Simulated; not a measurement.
# Sn3I6, r2SCAN: a self-consistent calculation at fixed positions

Program: an electronic-structure code (development build), plane waves with its own PAW datasets. The cell is a known structure type with other elements put in, then strained and with its atoms displaced. It was generated, and needn't be a real material.

## Input

Lengths are in Å, energies in eV and positions fractional. Keys for the starting density, mixing and convergence are left out.

```yaml
crystal:
  lattice:
    - [4.679141, 0.154823, 0.056836]
    - [-2.20549, 3.717811, 0.03581]
    - [0.26113, 0.340747, 19.710208]
  atoms:
    - { symbol: Sn, position: [0.008641, 0.012654, 0.997128] }
    - { symbol: Sn, position: [0.006117, 0.992768, 0.332578] }
    - { symbol: Sn, position: [0.660139, 0.323459, 0.667443] }
    - { symbol: I, position: [0.011788, 0.993882, 0.580051] }
    - { symbol: I, position: [0.319412, 0.632454, 0.089837] }
    - { symbol: I, position: [0.658646, 0.342518, 0.911969] }
    - { symbol: I, position: [0.336637, 0.674485, 0.752646] }
    - { symbol: I, position: [0.64944, 0.305292, 0.24365] }
    - { symbol: I, position: [0.351585, 0.676663, 0.419796] }
kpoints:
  mp_grid: { grid: [5, 5, 1], shift: [0.0, 0.5, 0.5] }
magnetization:
  spin_polarized: false
scf:
  occupations: { method: fermi_dirac }
  lower_state_search: "off"
hamiltonian:
  pseudopotentials: { kind: paw }
  xc: r2scan
basis:
  ecutwfc: 500
```

## Result

- Free energy: -63288.3094 eV per cell, -7032.0344 eV per atom (its zero depends on the PAW datasets)
- Energy extrapolated to zero smearing: -63288.3093 eV per cell
- Valence electrons: 144
- k-points at the start of the run: 13
- Spin: not polarised

Electrons near each atom are the smooth valence density's integral over a sphere (radii in Å: Sn 1.40, I 1.40). The spheres may overlap, only waves up to 11 Å⁻¹ are summed, and the values aren't ionic charges.

| Atom | Electrons |
|---|---|
| Sn 1 | 11.99 |
| Sn 2 | 11.98 |
| Sn 3 | 12.02 |
| I 4 | 15.10 |
| I 5 | 15.09 |
| I 6 | 15.10 |
| I 7 | 15.12 |
| I 8 | 15.09 |
| I 9 | 15.10 |

Long-wave Fourier components of the smooth valence density, as its integral over the cell times exp(-iG·r), in electrons:

| h k l | d, Å | Re | Im |
|---|---|---|---|
| 0 0 1 | 19.698 | 0.12 | 0.08 |
| 0 0 2 | 9.849 | -1.05 | -0.43 |
| 0 0 3 | 6.566 | 28.6 | 0.60 |
| 0 0 4 | 4.924 | -1.11 | 2.40 |
| 1 0 0 | 4.101 | -6.44 | -4.94 |
| 1 0 1 | 4.046 | -10.2 | 1.43 |
| 1 0 -1 | 3.984 | -4.57 | 7.88 |
| 0 0 5 | 3.939 | -0.16 | 1.76 |
| 1 -1 0 | 3.860 | -1.92 | 0.99 |
| 1 0 2 | 3.839 | 15.1 | -13.9 |
| 1 -1 1 | 3.790 | -3.09 | -7.39 |
| 0 1 0 | 3.787 | -2.79 | 0.61 |
| 1 -1 -1 | 3.786 | -10.5 | -0.06 |
| 0 1 1 | 3.742 | -10.7 | -11.7 |

This state isn't known to be the ground state.
